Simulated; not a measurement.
# TaS3, PBE: a self-consistent calculation at fixed positions

Program: an electronic-structure code (development build), plane waves with its own PAW datasets. The system is an isolated atom, molecule or cluster in a periodic box.

## Input

Lengths are in Å, energies in eV and positions fractional. Keys for the starting density, mixing and convergence are left out.

```yaml
crystal:
  lattice:
    - [12.930737, 0.0, 0.0]
    - [0.0, 12.930737, 0.0]
    - [0.0, 0.0, 12.930737]
  atoms:
    - { symbol: Ta, position: [0.5, 0.5, 0.5] }
    - { symbol: S, position: [0.672622753, 0.5, 0.5] }
    - { symbol: S, position: [0.413688624, 0.649495689, 0.5] }
    - { symbol: S, position: [0.413688624, 0.350504311, 0.5] }
kpoints:
  mp_grid: { grid: [1, 1, 1], shift: [0.0, 0.0, 0.0] }
magnetization:
  spin_polarized: true
scf:
  occupations: { method: fermi_dirac }
hamiltonian:
  pseudopotentials: { kind: paw }
  xc: pbe
basis:
  ecutwfc: 420
```

## Result

- Free energy: -12637.0636 eV per cell, -3159.2659 eV per atom (its zero depends on the PAW datasets)
- Energy extrapolated to zero smearing: -12637.0394 eV per cell
- Valence electrons: 31
- k-points at the start of the run: 1
- Spin: collinear
- Total spin moment of the cell: about -0.9 μB

Electrons near each atom are the smooth valence density's integral over a sphere (radii in Å: Ta 1.40, S 1.32). The spheres may overlap, only waves up to 11 Å⁻¹ are summed, and the values aren't ionic charges. The spin moments are the program's own, from other spheres that don't overlap.

| Atom | Electrons | Spin moment, μB |
|---|---|---|
| Ta 1 | 11.33 | 0.05 |
| S 2 | 5.25 | -0.19 |
| S 3 | 5.25 | -0.19 |
| S 4 | 5.25 | -0.19 |

Long-wave Fourier components of the smooth valence density, as its integral over the cell times exp(-iG·r), in electrons:

| h k l | d, Å | Re | Im |
|---|---|---|---|
| 0 0 1 | 12.931 | -29.7 | 0.00 |
| 0 1 0 | 12.931 | -24.8 | 0.00 |
| 1 0 0 | 12.931 | -24.8 | -0.86 |
| 0 1 1 | 9.143 | 23.8 | 0.00 |
| 0 1 -1 | 9.143 | 23.8 | 0.00 |
| 1 0 1 | 9.143 | 23.8 | 0.82 |
| 1 0 -1 | 9.143 | 23.8 | 0.82 |
| 1 1 0 | 9.143 | 19.8 | -1.52 |
| 1 -1 0 | 9.143 | 19.8 | -1.52 |
| 1 1 1 | 7.466 | -19.0 | 1.45 |
| 1 1 -1 | 7.466 | -19.0 | 1.45 |
| 1 -1 1 | 7.466 | -19.0 | 1.45 |
| 1 -1 -1 | 7.466 | -19.0 | 1.45 |
| 0 0 2 | 6.465 | 26.1 | 0.00 |

This state isn't known to be the ground state.
